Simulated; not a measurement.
# Al2O2Br2, BLYP: a self-consistent calculation at fixed positions

Program: an electronic-structure code (development build), plane waves with its own PAW datasets. The cell is a known structure type with other elements put in, then strained and with its atoms displaced. It was generated, and needn't be a real material.

## Input

Lengths are in Å, energies in eV and positions fractional. Keys for the starting density, mixing and convergence are left out.

```yaml
crystal:
  lattice:
    - [3.591631, 0.023877, 0.055021]
    - [0.023877, 3.604084, -0.039514]
    - [0.113833, -0.081751, 7.448338]
  atoms:
    - { symbol: Al, position: [0.04182, 0.48655, 0.15825] }
    - { symbol: Al, position: [0.506943, 0.959773, 0.859122] }
    - { symbol: O, position: [0.973366, 0.950943, 0.968689] }
    - { symbol: O, position: [0.492026, 0.517571, 0.008347] }
    - { symbol: Br, position: [0.996304, 0.54314, 0.64677] }
    - { symbol: Br, position: [0.52014, 0.018676, 0.336461] }
kpoints:
  mp_grid: { grid: [5, 5, 3], shift: [0.0, 0.0, 0.5] }
magnetization:
  spin_polarized: false
scf:
  occupations: { method: fermi_dirac }
  lower_state_search: "off"
hamiltonian:
  pseudopotentials: { kind: paw }
  xc: blyp
basis:
  ecutwfc: 420
```

## Result

- Free energy: -7812.7783 eV per cell, -1302.1297 eV per atom (its zero depends on the PAW datasets)
- Energy extrapolated to zero smearing: -7812.7725 eV per cell
- Valence electrons: 32
- k-points at the start of the run: 38
- Spin: not polarised

Electrons near each atom are the smooth valence density's integral over a sphere (radii in Å: Al 1.40, O 0.95, Br 1.40). The spheres may overlap, only waves up to 11 Å⁻¹ are summed, and the values aren't ionic charges.

| Atom | Electrons |
|---|---|
| Al 1 | 1.91 |
| Al 2 | 2.36 |
| O 3 | 5.72 |
| O 4 | 5.72 |
| Br 5 | 6.11 |
| Br 6 | 6.11 |

Long-wave Fourier components of the smooth valence density, as its integral over the cell times exp(-iG·r), in electrons:

| h k l | d, Å | Re | Im |
|---|---|---|---|
| 0 0 1 | 7.444 | 7.26 | 0.38 |
| 0 0 2 | 3.722 | 6.53 | 1.12 |
| 0 1 0 | 3.603 | -0.14 | 2.80 |
| 1 0 0 | 3.590 | -0.01 | 0.99 |
| 1 0 1 | 3.273 | -0.55 | 6.16 |
| 0 1 -1 | 3.272 | 1.53 | 5.16 |
| 0 1 1 | 3.215 | -1.47 | -1.75 |
| 1 0 -1 | 3.195 | -0.49 | -5.62 |
| 1 0 2 | 2.625 | -0.50 | -2.02 |
| 0 1 -2 | 2.618 | -1.13 | -4.62 |
| 1 1 0 | 2.561 | 3.55 | 2.57 |
| 0 1 2 | 2.561 | -0.53 | 7.37 |
| 1 0 -2 | 2.545 | 0.53 | 2.24 |
| 1 -1 0 | 2.526 | 3.96 | -0.30 |

This state isn't known to be the ground state.
